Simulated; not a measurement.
# ZrCs2Cl6, Hartree-Fock: a self-consistent calculation at fixed positions

Program: an electronic-structure code (development build), plane waves with its own PAW datasets. The cell is a known structure type with other elements put in, at an estimated volume. It was generated, and needn't be a real material.

## Input

Lengths are in Å, energies in eV and positions fractional. Keys for the starting density, mixing and convergence are left out.

```yaml
crystal:
  lattice:
    - [0.0, 4.926091, 4.926091]
    - [4.926091, 0.0, 4.926091]
    - [4.926091, 4.926091, 0.0]
  atoms:
    - { symbol: Zr, position: [0.0, 0.0, 0.0] }
    - { symbol: Cs, position: [0.25, 0.25, 0.25] }
    - { symbol: Cs, position: [0.75, 0.75, 0.75] }
    - { symbol: Cl, position: [0.765, 0.235, 0.235] }
    - { symbol: Cl, position: [0.235, 0.765, 0.235] }
    - { symbol: Cl, position: [0.235, 0.765, 0.765] }
    - { symbol: Cl, position: [0.765, 0.235, 0.765] }
    - { symbol: Cl, position: [0.235, 0.235, 0.765] }
    - { symbol: Cl, position: [0.765, 0.765, 0.235] }
kpoints:
  mp_grid: { grid: [2, 2, 2], shift: [0, 0, 0] }
magnetization:
  spin_polarized: false
scf:
  occupations: { method: fermi_dirac }
hamiltonian:
  pseudopotentials: { kind: paw }
  xc: hf
basis:
  ecutwfc: 420
```

## Result

The hybrid ran on the mesh above. Its free energy and density were then corrected to a 3×3×3 mesh, by adding the change that a PBE run showed between the two meshes.

- Free energy: -21756.7695 eV per cell, -2417.4188 eV per atom (its zero depends on the PAW datasets)
- Valence electrons: 72
- k-points at the start of the run: 3
- Spin: not polarised

Electrons near each atom are the smooth valence density's integral over a sphere (radii in Å: Zr 1.40, Cs 1.40, Cl 1.28). The spheres may overlap, only waves up to 11 Å⁻¹ are summed, and the values aren't ionic charges.

| Atom | Electrons |
|---|---|
| Zr 1 | 10.30 |
| Cs 2 | 6.70 |
| Cs 3 | 6.70 |
| Cl 4 | 6.42 |
| Cl 5 | 6.42 |
| Cl 6 | 6.42 |
| Cl 7 | 6.42 |
| Cl 8 | 6.42 |
| Cl 9 | 6.42 |

Long-wave Fourier components of the smooth valence density, as its integral over the cell times exp(-iG·r), in electrons:

| h k l | d, Å | Re | Im |
|---|---|---|---|
| 0 0 1 | 5.688 | 12.5 | 0.00 |
| 0 1 0 | 5.688 | 12.5 | 0.00 |
| 1 0 0 | 5.688 | 12.5 | 0.00 |
| 1 1 1 | 5.688 | 12.5 | 0.00 |
| 0 1 1 | 4.926 | 8.37 | 0.00 |
| 1 0 1 | 4.926 | 8.37 | 0.00 |
| 1 1 0 | 4.926 | 8.37 | 0.00 |
| 0 1 -1 | 3.483 | 6.16 | 0.00 |
| 1 0 -1 | 3.483 | 6.16 | 0.00 |
| 1 1 2 | 3.483 | 6.16 | 0.00 |
| 1 2 1 | 3.483 | 6.16 | 0.00 |
| 1 -1 0 | 3.483 | 6.16 | 0.00 |
| 2 1 1 | 3.483 | 6.16 | 0.00 |
| 0 1 2 | 2.970 | 4.96 | 0.00 |

This state isn't known to be the ground state.
